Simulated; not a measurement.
# GaHSbBa, PBE: a self-consistent calculation at fixed positions

Program: an electronic-structure code (development build), plane waves with its own PAW datasets. The cell is a known structure type with other elements put in, at an estimated volume. It was generated, and needn't be a real material.

## Input

Lengths are in Å, energies in eV and positions fractional. Keys for the starting density, mixing and convergence are left out.

```yaml
crystal:
  lattice:
    - [4.595715, 0.0, 0.0]
    - [-2.297858, 3.980007, 0.0]
    - [0.0, 0.0, 5.4308]
  atoms:
    - { symbol: Ga, position: [0.6667, 0.3333, 0.5877] }
    - { symbol: H, position: [0.6667, 0.3333, 0.9092] }
    - { symbol: Sb, position: [0.3333, 0.6667, 0.4594] }
    - { symbol: Ba, position: [0.0, 0.0, 0.0] }
kpoints:
  mp_grid: { grid: [5, 5, 4], shift: [0.0, 0.0, 0.5] }
magnetization:
  spin_polarized: false
scf:
  occupations: { method: fermi_dirac, width: 0.012 }
  lower_state_search: "off"
hamiltonian:
  pseudopotentials: { kind: paw }
  xc: pbe
basis:
  ecutwfc: 420
```

## Result

- Free energy: -16234.8544 eV per cell, -4058.7136 eV per atom (its zero depends on the PAW datasets)
- Energy extrapolated to zero smearing: -16234.8533 eV per cell
- Valence electrons: 39
- k-points at the start of the run: 30
- Spin: not polarised

Electrons near each atom are the smooth valence density's integral over a sphere (radii in Å: Ga 1.40, H 0.66, Sb 1.40, Ba 1.40). The spheres may overlap, only waves up to 11 Å⁻¹ are summed, and the values aren't ionic charges.

| Atom | Electrons |
|---|---|
| Ga 1 | 12.08 |
| H 2 | 0.66 |
| Sb 3 | 13.18 |
| Ba 4 | 7.34 |

Long-wave Fourier components of the smooth valence density, as its integral over the cell times exp(-iG·r), in electrons:

| h k l | d, Å | Re | Im |
|---|---|---|---|
| 0 0 1 | 5.431 | -14.3 | 3.29 |
| 0 1 0 | 3.980 | -5.88 | -0.28 |
| 1 0 0 | 3.980 | -5.88 | 0.28 |
| 1 -1 0 | 3.980 | -5.89 | -0.28 |
| 0 1 1 | 3.210 | 18.7 | -2.94 |
| 0 1 -1 | 3.210 | 5.37 | -0.02 |
| 1 0 1 | 3.210 | 5.37 | 0.02 |
| 1 0 -1 | 3.210 | 18.7 | 2.94 |
| 1 -1 1 | 3.210 | 18.7 | -2.94 |
| 1 -1 -1 | 3.210 | 5.38 | -0.01 |
| 0 0 2 | 2.715 | 14.0 | -3.08 |
| 1 1 0 | 2.298 | 16.9 | 0.00 |
| 1 -2 0 | 2.298 | 16.9 | 0.00 |
| 2 -1 0 | 2.298 | 16.9 | 0.00 |

This state isn't known to be the ground state.
